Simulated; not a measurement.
# Cu3P2O8, PBE: a self-consistent calculation at fixed positions

Program: an electronic-structure code (development build), plane waves with its own PAW datasets. The cell matches entry 1200002 of the Crystallography Open Database, at 1.034 times its volume per atom.

## Input

Lengths are in Å, energies in eV and positions fractional. Keys for the starting density, mixing and convergence are left out.

```yaml
crystal:
  lattice:
    - [4.910235, 0.0, 0.0]
    - [1.956442, 4.978766, 0.0]
    - [0.327782, 1.907749, 5.948788]
  atoms:
    - { symbol: Cu, position: [0.0, 0.0, 0.0] }
    - { symbol: Cu, position: [0.29117, 0.24661, 0.30896] }
    - { symbol: Cu, position: [0.70883, 0.75339, 0.69104] }
    - { symbol: P, position: [0.34286, 0.35759, 0.74501] }
    - { symbol: P, position: [0.65714, 0.64241, 0.25499] }
    - { symbol: O, position: [0.8464, 0.3443, 0.3389] }
    - { symbol: O, position: [0.1536, 0.6557, 0.6611] }
    - { symbol: O, position: [0.3324, 0.6515, 0.1695] }
    - { symbol: O, position: [0.6676, 0.3485, 0.8305] }
    - { symbol: O, position: [0.2303, 0.2274, 0.0049] }
    - { symbol: O, position: [0.7697, 0.7726, 0.9951] }
    - { symbol: O, position: [0.3786, 0.1498, 0.6334] }
    - { symbol: O, position: [0.6214, 0.8502, 0.3666] }
kpoints:
  mp_grid: { grid: [4, 4, 3], shift: [0.5, 0.5, 0.0] }
magnetization:
  spin_polarized: false
scf:
  occupations: { method: fermi_dirac, width: 0.016 }
  lower_state_search: "off"
hamiltonian:
  pseudopotentials: { kind: paw }
  xc: pbe
total_charge: -1
basis:
  ecutwfc: 420
```

## Result

- Free energy: -25914.9249 eV per cell, -1993.4558 eV per atom (its zero depends on the PAW datasets)
- Energy extrapolated to zero smearing: -25914.9214 eV per cell
- Valence electrons: 116
- k-points at the start of the run: 24
- Spin: not polarised

Electrons near each atom are the smooth valence density's integral over a sphere (radii in Å: Cu 1.40, P 1.39, O 0.95). The spheres may overlap, only waves up to 11 Å⁻¹ are summed, and the values aren't ionic charges.

| Atom | Electrons |
|---|---|
| Cu 1 | 18.90 |
| Cu 2 | 18.84 |
| Cu 3 | 18.84 |
| P 4 | 9.45 |
| P 5 | 9.45 |
| O 6 | 5.95 |
| O 7 | 5.95 |
| O 8 | 5.77 |
| O 9 | 5.77 |
| O 10 | 5.80 |
| O 11 | 5.80 |
| O 12 | 6.05 |
| O 13 | 6.05 |

Long-wave Fourier components of the smooth valence density, as its integral over the cell times exp(-iG·r), in electrons:

| h k l | d, Å | Re | Im |
|---|---|---|---|
| 0 0 1 | 5.949 | 7.86 | 0.00 |
| 0 1 0 | 4.741 | 9.19 | 0.00 |
| 1 0 0 | 4.560 | -0.67 | 0.00 |
| 0 1 1 | 4.424 | -6.51 | 0.00 |
| 1 1 0 | 4.132 | -23.0 | 0.00 |
| 1 1 1 | 3.779 | 20.7 | 0.00 |
| 1 0 -1 | 3.740 | 39.7 | 0.00 |
| 1 0 1 | 3.509 | -1.38 | 0.00 |
| 0 1 -1 | 3.255 | 32.3 | 0.00 |
| 1 1 -1 | 3.106 | 29.3 | 0.00 |
| 0 0 2 | 2.974 | -10.6 | 0.00 |
| 0 1 2 | 2.959 | 45.8 | 0.00 |
| 1 -1 0 | 2.811 | 41.1 | 0.00 |
| 1 -1 -1 | 2.791 | 9.02 | 0.00 |

This state isn't known to be the ground state.
